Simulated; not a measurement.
# F4S4GdPr3, PBE: a self-consistent calculation at fixed positions

Program: an electronic-structure code (development build), plane waves with its own PAW datasets. The cell is a crystal's, with a point defect. It was generated, and needn't be a real material.

## Input

Lengths are in Å, energies in eV and positions fractional. Keys for the starting density, mixing and convergence are left out.

```yaml
crystal:
  lattice:
    - [8.033869, 0.010779, -0.021208]
    - [0.005389, 4.005081, -0.017708]
    - [-0.018537, -0.030956, 6.993937]
  atoms:
    - { symbol: F, position: [0.365036, 0.203087, 0.991427] }
    - { symbol: F, position: [0.890622, 0.290138, 0.000483] }
    - { symbol: F, position: [0.132651, 0.708331, 0.990658] }
    - { symbol: F, position: [0.641206, 0.716202, 0.991815] }
    - { symbol: S, position: [0.134296, 0.223428, 0.655192] }
    - { symbol: S, position: [0.62087, 0.243372, 0.681234] }
    - { symbol: S, position: [0.35319, 0.771467, 0.309073] }
    - { symbol: S, position: [0.881453, 0.727473, 0.338301] }
    - { symbol: Gd, position: [0.09894, 0.219873, 0.212212] }
    - { symbol: Pr, position: [0.605573, 0.28341, 0.252079] }
    - { symbol: Pr, position: [0.359924, 0.721734, 0.737546] }
    - { symbol: Pr, position: [0.881093, 0.704109, 0.797264] }
kpoints:
  mp_grid: { grid: [3, 5, 3], shift: [0.5, 0.0, 0.5] }
magnetization:
  spin_polarized: false
scf:
  occupations: { method: fermi_dirac }
  lower_state_search: "off"
hamiltonian:
  pseudopotentials: { kind: paw }
  xc: pbe
basis:
  ecutwfc: 420
```

## Result

- Free energy: -36991.2835 eV per cell, -3082.6070 eV per atom (its zero depends on the PAW datasets)
- Energy extrapolated to zero smearing: -36990.1331 eV per cell
- Valence electrons: 109
- k-points at the start of the run: 23
- Spin: not polarised

Electrons near each atom are the smooth valence density's integral over a sphere (radii in Å: F 0.96, S 1.32, Gd 1.40, Pr 1.40). The spheres may overlap, only waves up to 11 Å⁻¹ are summed, and the values aren't ionic charges.

| Atom | Electrons |
|---|---|
| F 1 | 6.68 |
| F 2 | 6.76 |
| F 3 | 6.72 |
| F 4 | 6.70 |
| S 5 | 5.39 |
| S 6 | 5.35 |
| S 7 | 5.37 |
| S 8 | 5.36 |
| Gd 9 | 15.78 |
| Pr 10 | 10.26 |
| Pr 11 | 10.31 |
| Pr 12 | 10.36 |

Long-wave Fourier components of the smooth valence density, as its integral over the cell times exp(-iG·r), in electrons:

| h k l | d, Å | Re | Im |
|---|---|---|---|
| 1 0 0 | 8.034 | 6.89 | -5.17 |
| 0 0 1 | 6.994 | 22.8 | -4.34 |
| 1 0 -1 | 5.289 | 7.03 | 4.59 |
| 1 0 1 | 5.261 | 3.35 | -4.40 |
| 2 0 0 | 4.017 | 2.74 | -4.48 |
| 0 1 0 | 4.005 | -4.63 | -5.03 |
| 1 1 0 | 3.588 | -3.25 | -9.23 |
| 1 -1 0 | 3.580 | 2.06 | -2.26 |
| 0 0 2 | 3.497 | -13.6 | -0.98 |
| 2 0 -1 | 3.491 | 18.4 | 5.05 |
| 0 1 -1 | 3.489 | 16.4 | 2.40 |
| 2 0 1 | 3.475 | -18.1 | -6.57 |
| 0 1 1 | 3.462 | -21.8 | -4.10 |
| 1 0 -2 | 3.212 | 5.07 | 4.05 |

This state isn't known to be the ground state.
